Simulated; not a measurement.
# H6K2Mn2, HSE06: a self-consistent calculation at fixed positions

Program: an electronic-structure code (development build), plane waves with its own PAW datasets. The cell is a known structure type with other elements put in, at an estimated volume. It was generated, and needn't be a real material.

## Input

Lengths are in Å, energies in eV and positions fractional. Keys for the starting density, mixing and convergence are left out.

```yaml
crystal:
  lattice:
    - [5.146267, 0.0, 0.0]
    - [0.0, 5.993393, 0.0]
    - [-2.443803, 0.0, 7.534678]
  atoms:
    - { symbol: H, position: [0.907, 0.25, 0.6392] }
    - { symbol: H, position: [0.093, 0.75, 0.3608] }
    - { symbol: K, position: [0.1822, 0.75, 0.769] }
    - { symbol: K, position: [0.8178, 0.25, 0.231] }
    - { symbol: H, position: [0.6969, 0.4513, 0.8276] }
    - { symbol: H, position: [0.3031, 0.9513, 0.1724] }
    - { symbol: H, position: [0.3031, 0.5487, 0.1724] }
    - { symbol: H, position: [0.6969, 0.0487, 0.8276] }
    - { symbol: Mn, position: [0.761, 0.25, 0.7614] }
    - { symbol: Mn, position: [0.239, 0.75, 0.2386] }
kpoints:
  mp_grid: { grid: [2, 2, 2], shift: [0, 0, 0] }
magnetization:
  spin_polarized: false
scf:
  occupations: { method: fermi_dirac }
hamiltonian:
  pseudopotentials: { kind: paw }
  xc: hse06
basis:
  ecutwfc: 420
```

## Result

The hybrid ran on the mesh above. Its free energy and density were then corrected to a 4×3×3 mesh, by adding the change that a PBE run showed between the two meshes.

- Free energy: -10956.9572 eV per cell, -1095.6957 eV per atom (its zero depends on the PAW datasets)
- Valence electrons: 54
- k-points at the start of the run: 8
- Spin: not polarised

Electrons near each atom are the smooth valence density's integral over a sphere (radii in Å: H 0.66, K 1.40, Mn 1.40). The spheres may overlap, only waves up to 11 Å⁻¹ are summed, and the values aren't ionic charges.

| Atom | Electrons |
|---|---|
| H 1 | 0.80 |
| H 2 | 0.80 |
| K 3 | 7.79 |
| K 4 | 7.79 |
| H 5 | 0.80 |
| H 6 | 0.80 |
| H 7 | 0.80 |
| H 8 | 0.80 |
| Mn 9 | 15.09 |
| Mn 10 | 15.09 |

Long-wave Fourier components of the smooth valence density, as its integral over the cell times exp(-iG·r), in electrons:

| h k l | d, Å | Re | Im |
|---|---|---|---|
| 0 0 1 | 7.535 | 4.48 | 0.00 |
| 1 0 0 | 4.895 | 7.85 | 0.00 |
| 1 0 -1 | 4.844 | 16.2 | 0.00 |
| 0 1 1 | 4.691 | 14.2 | 0.00 |
| 0 1 -1 | 4.691 | -14.2 | 0.00 |
| 1 1 0 | 3.791 | 36.2 | 0.00 |
| 1 -1 0 | 3.791 | -36.2 | 0.00 |
| 1 1 -1 | 3.767 | 5.17 | 0.00 |
| 1 -1 -1 | 3.767 | -5.17 | 0.00 |
| 0 0 2 | 3.767 | -37.1 | 0.00 |
| 1 0 1 | 3.626 | -16.9 | 0.00 |
| 1 0 -2 | 3.564 | -3.23 | 0.00 |
| 0 1 2 | 3.190 | -0.25 | 0.00 |
| 0 1 -2 | 3.190 | 0.25 | 0.00 |

This state isn't known to be the ground state.
